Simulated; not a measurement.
# V2Cl4, PBE +U: a self-consistent calculation at fixed positions

Program: an electronic-structure code (development build), plane waves with its own PAW datasets. The cell is a known structure type with other elements put in, at an estimated volume. It was generated, and needn't be a real material.

## Input

Lengths are in Å, energies in eV and positions fractional. Keys for the starting density, mixing and convergence are left out.

```yaml
crystal:
  lattice:
    - [5.9573912, 0.0, 0.0]
    - [0.0, 5.9573912, 0.0]
    - [0.0, 0.0, 3.91610109]
  atoms:
    - { symbol: V, position: [0.0, 0.0, 0.0], spin: 3.0 }
    - { symbol: V, position: [0.5, 0.5, 0.5], spin: 3.0 }
    - { symbol: Cl, position: [0.304, 0.304, 0.0] }
    - { symbol: Cl, position: [0.696, 0.696, 0.0] }
    - { symbol: Cl, position: [0.804, 0.196, 0.5] }
    - { symbol: Cl, position: [0.196, 0.804, 0.5] }
kpoints:
  mp_grid: { grid: [3, 3, 5], shift: [0.5, 0.5, 0.0] }
magnetization:
  spin_polarized: true
scf:
  occupations: { method: fermi_dirac }
hamiltonian:
  pseudopotentials: { kind: paw }
  xc: pbe
  hubbard:
    projectors: all-electron-ortho-atomic
    sites: [{ species: V, l: d, u_eff: 5.62 }]
basis:
  ecutwfc: 420
```

## Result

- Free energy: -10146.2224 eV per cell, -1691.0371 eV per atom (its zero depends on the PAW datasets)
- Energy extrapolated to zero smearing: -10146.2224 eV per cell
- Valence electrons: 54
- k-points at the start of the run: 9
- Spin: collinear
- Total spin moment of the cell: about 6.0 μB

Electrons near each atom are the smooth valence density's integral over a sphere (radii in Å: V 1.40, Cl 1.28). The spheres may overlap, only waves up to 11 Å⁻¹ are summed, and the values aren't ionic charges. The spin moments are the program's own, from other spheres that don't overlap.

| Atom | Electrons | Spin moment, μB |
|---|---|---|
| V 1 | 11.70 | 2.58 |
| V 2 | 11.70 | 2.58 |
| Cl 3 | 6.29 | -0.01 |
| Cl 4 | 6.29 | -0.01 |
| Cl 5 | 6.29 | -0.01 |
| Cl 6 | 6.29 | -0.01 |

Long-wave Fourier components of the smooth valence density, as the integral over the cell of the density times exp(-iG·r), in electrons:

| h k l | d, Å | Re | Im |
|---|---|---|---|
| 1 1 0 | 4.213 | 22.0 | 0.00 |
| 1 -1 0 | 4.213 | 22.0 | 0.00 |
| 0 1 1 | 3.272 | 12.2 | 0.00 |
| 0 1 -1 | 3.272 | 12.2 | 0.00 |
| 1 0 1 | 3.272 | 12.2 | 0.00 |
| 1 0 -1 | 3.272 | 12.2 | 0.00 |
| 0 2 0 | 2.979 | 5.76 | 0.00 |
| 2 0 0 | 2.979 | 5.76 | 0.00 |
| 1 1 1 | 2.868 | -11.7 | 0.00 |
| 1 1 -1 | 2.868 | -11.7 | 0.00 |
| 1 -1 1 | 2.868 | 11.7 | 0.00 |
| 1 -1 -1 | 2.868 | 11.7 | 0.00 |
| 1 2 0 | 2.664 | 6.92 | 0.00 |
| 1 -2 0 | 2.664 | -6.92 | 0.00 |

This state isn't known to be the ground state.
